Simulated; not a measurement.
# P4S4Er4, PBE +U: a self-consistent calculation at fixed positions

Program: an electronic-structure code (development build), plane waves with its own PAW datasets. The cell is a known structure type with other elements put in, at an estimated volume. It was generated, and needn't be a real material.

## Input

Lengths are in Å, energies in eV and positions fractional. Keys for the starting density, mixing and convergence are left out.

```yaml
crystal:
  lattice:
    - [3.88878763, 3.88878763, 0.0]
    - [3.88878763, -3.88878763, 0.0]
    - [0.0, 0.0, 8.13963233]
  atoms:
    - { symbol: P, position: [0.0, 0.0, 0.0] }
    - { symbol: P, position: [0.5, 0.5, 0.0] }
    - { symbol: P, position: [0.0, 0.5, 0.0] }
    - { symbol: P, position: [0.5, 0.0, 0.0] }
    - { symbol: S, position: [0.25, 0.25, 0.65] }
    - { symbol: S, position: [0.75, 0.75, 0.65] }
    - { symbol: S, position: [0.25, 0.75, 0.35] }
    - { symbol: S, position: [0.75, 0.25, 0.35] }
    - { symbol: Er, position: [0.25, 0.25, 0.265] }
    - { symbol: Er, position: [0.75, 0.75, 0.265] }
    - { symbol: Er, position: [0.25, 0.75, 0.735] }
    - { symbol: Er, position: [0.75, 0.25, 0.735] }
kpoints:
  mp_grid: { grid: [4, 4, 3], shift: [0.0, 0.0, 0.5] }
magnetization:
  spin_polarized: true
scf:
  occupations: { method: fermi_dirac }
hamiltonian:
  pseudopotentials: { kind: paw }
  xc: pbe
  hubbard:
    projectors: all-electron-ortho-atomic
    sites: [{ species: Er, l: f, u_eff: 7.08 }]
basis:
  ecutwfc: 420
```

## Result

- Free energy: -54993.4556 eV per cell, -4582.7880 eV per atom (its zero depends on the PAW datasets)
- Energy extrapolated to zero smearing: -54993.3873 eV per cell
- Valence electrons: 132
- k-points at the start of the run: 26 (the crystal's symmetry wasn't imposed)
- Spin: collinear
- Total spin moment of the cell: about 11.9 μB

Electrons near each atom are the smooth valence density's integral over a sphere (radii in Å: P 1.39, S 1.32, Er 1.40). The spheres may overlap, only waves up to 11 Å⁻¹ are summed, and the values aren't ionic charges. The spin moments are the program's own, from other spheres that don't overlap.

| Atom | Electrons | Spin moment, μB |
|---|---|---|
| P 1 | 4.35 | -0.02 |
| P 2 | 4.35 | -0.02 |
| P 3 | 4.35 | -0.02 |
| P 4 | 4.35 | -0.02 |
| S 5 | 5.34 | -0.02 |
| S 6 | 5.34 | -0.02 |
| S 7 | 5.34 | -0.02 |
| S 8 | 5.34 | -0.02 |
| Er 9 | 19.78 | 3.00 |
| Er 10 | 19.78 | 3.00 |
| Er 11 | 19.78 | 3.00 |
| Er 12 | 19.78 | 3.00 |

Long-wave Fourier components of the smooth valence density, as its integral over the cell times exp(-iG·r), in electrons:

| h k l | d, Å | Re | Im |
|---|---|---|---|
| 0 0 1 | 8.140 | -3.00 | 0.00 |
| 0 0 2 | 4.070 | -60.0 | 0.00 |
| 1 1 1 | 3.509 | 0.00 | 51.7 |
| 1 1 -1 | 3.509 | 0.00 | -51.7 |
| 1 -1 1 | 3.509 | 0.00 | -51.7 |
| 1 -1 -1 | 3.509 | 0.00 | 51.7 |
| 1 1 2 | 2.812 | 0.00 | -1.11 |
| 1 1 -2 | 2.812 | 0.00 | 1.11 |
| 1 -1 2 | 2.812 | 0.00 | 1.13 |
| 1 -1 -2 | 2.812 | 0.00 | -1.13 |
| 0 2 0 | 2.750 | -57.1 | 0.00 |
| 2 0 0 | 2.750 | -57.1 | 0.00 |
| 0 0 3 | 2.713 | 27.8 | 0.00 |
| 0 2 1 | 2.605 | 14.4 | 0.00 |

This state isn't known to be the ground state. An open f shell has many self-consistent states, and a run often ends in a higher one.
